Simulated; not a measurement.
# Bi2Ta2Te8, r2SCAN: a self-consistent calculation at fixed positions

Program: an electronic-structure code (development build), plane waves with its own PAW datasets. The cell is a known structure type with other elements put in, at an estimated volume. It was generated, and needn't be a real material.

## Input

Lengths are in Å, energies in eV and positions fractional. Keys for the starting density, mixing and convergence are left out.

```yaml
crystal:
  lattice:
    - [5.205272, 0.0, 0.0]
    - [2.602636, -9.988903, 0.0]
    - [0.0, 0.0, -7.473672]
  atoms:
    - { symbol: Bi, position: [0.3183, 0.3634, 0.75] }
    - { symbol: Bi, position: [0.6817, 0.6366, 0.25] }
    - { symbol: Ta, position: [0.0819, 0.8362, 0.75] }
    - { symbol: Ta, position: [0.9181, 0.1638, 0.25] }
    - { symbol: Te, position: [0.0, 0.0, 0.0] }
    - { symbol: Te, position: [0.0, 0.0, 0.5] }
    - { symbol: Te, position: [0.6105, 0.779, 0.75] }
    - { symbol: Te, position: [0.3895, 0.221, 0.25] }
    - { symbol: Te, position: [0.1763, 0.6474, 0.513] }
    - { symbol: Te, position: [0.8237, 0.3526, 0.013] }
    - { symbol: Te, position: [0.8237, 0.3526, 0.487] }
    - { symbol: Te, position: [0.1763, 0.6474, 0.987] }
kpoints:
  mp_grid: { grid: [4, 2, 3], shift: [0.5, 0.0, 0.5] }
magnetization:
  spin_polarized: false
scf:
  occupations: { method: fermi_dirac }
  lower_state_search: "off"
hamiltonian:
  pseudopotentials: { kind: paw }
  xc: r2scan
basis:
  ecutwfc: 500
```

## Result

- Free energy: -100666.7732 eV per cell, -8388.8978 eV per atom (its zero depends on the PAW datasets)
- Energy extrapolated to zero smearing: -100666.6381 eV per cell
- Valence electrons: 184
- k-points at the start of the run: 8
- Spin: not polarised

Electrons near each atom are the smooth valence density's integral over a sphere (radii in Å: Bi 1.40, Ta 1.40, Te 1.40). The spheres may overlap, only waves up to 11 Å⁻¹ are summed, and the values aren't ionic charges.

| Atom | Electrons |
|---|---|
| Bi 1 | 12.63 |
| Bi 2 | 12.63 |
| Ta 3 | 11.66 |
| Ta 4 | 11.66 |
| Te 5 | 14.36 |
| Te 6 | 14.36 |
| Te 7 | 14.24 |
| Te 8 | 14.24 |
| Te 9 | 14.16 |
| Te 10 | 14.16 |
| Te 11 | 14.16 |
| Te 12 | 14.16 |

Long-wave Fourier components of the smooth valence density, as its integral over the cell times exp(-iG·r), in electrons:

| h k l | d, Å | Re | Im |
|---|---|---|---|
| 0 1 0 | 9.989 | -6.41 | 0.00 |
| 0 1 1 | 5.984 | -30.2 | 0.00 |
| 0 1 -1 | 5.984 | 30.2 | 0.00 |
| 1 0 0 | 5.037 | 36.7 | 0.00 |
| 1 1 0 | 5.037 | 36.7 | 0.00 |
| 0 2 0 | 4.995 | -25.1 | 0.00 |
| 1 0 1 | 4.177 | 15.9 | 0.00 |
| 1 0 -1 | 4.177 | -15.9 | 0.00 |
| 1 1 1 | 4.177 | -15.9 | 0.00 |
| 1 1 -1 | 4.177 | 15.9 | 0.00 |
| 0 2 1 | 4.153 | -40.9 | 0.00 |
| 0 2 -1 | 4.153 | 40.9 | 0.00 |
| 1 2 0 | 4.101 | 8.88 | 0.00 |
| 1 -1 0 | 4.101 | 8.88 | 0.00 |

This state isn't known to be the ground state.
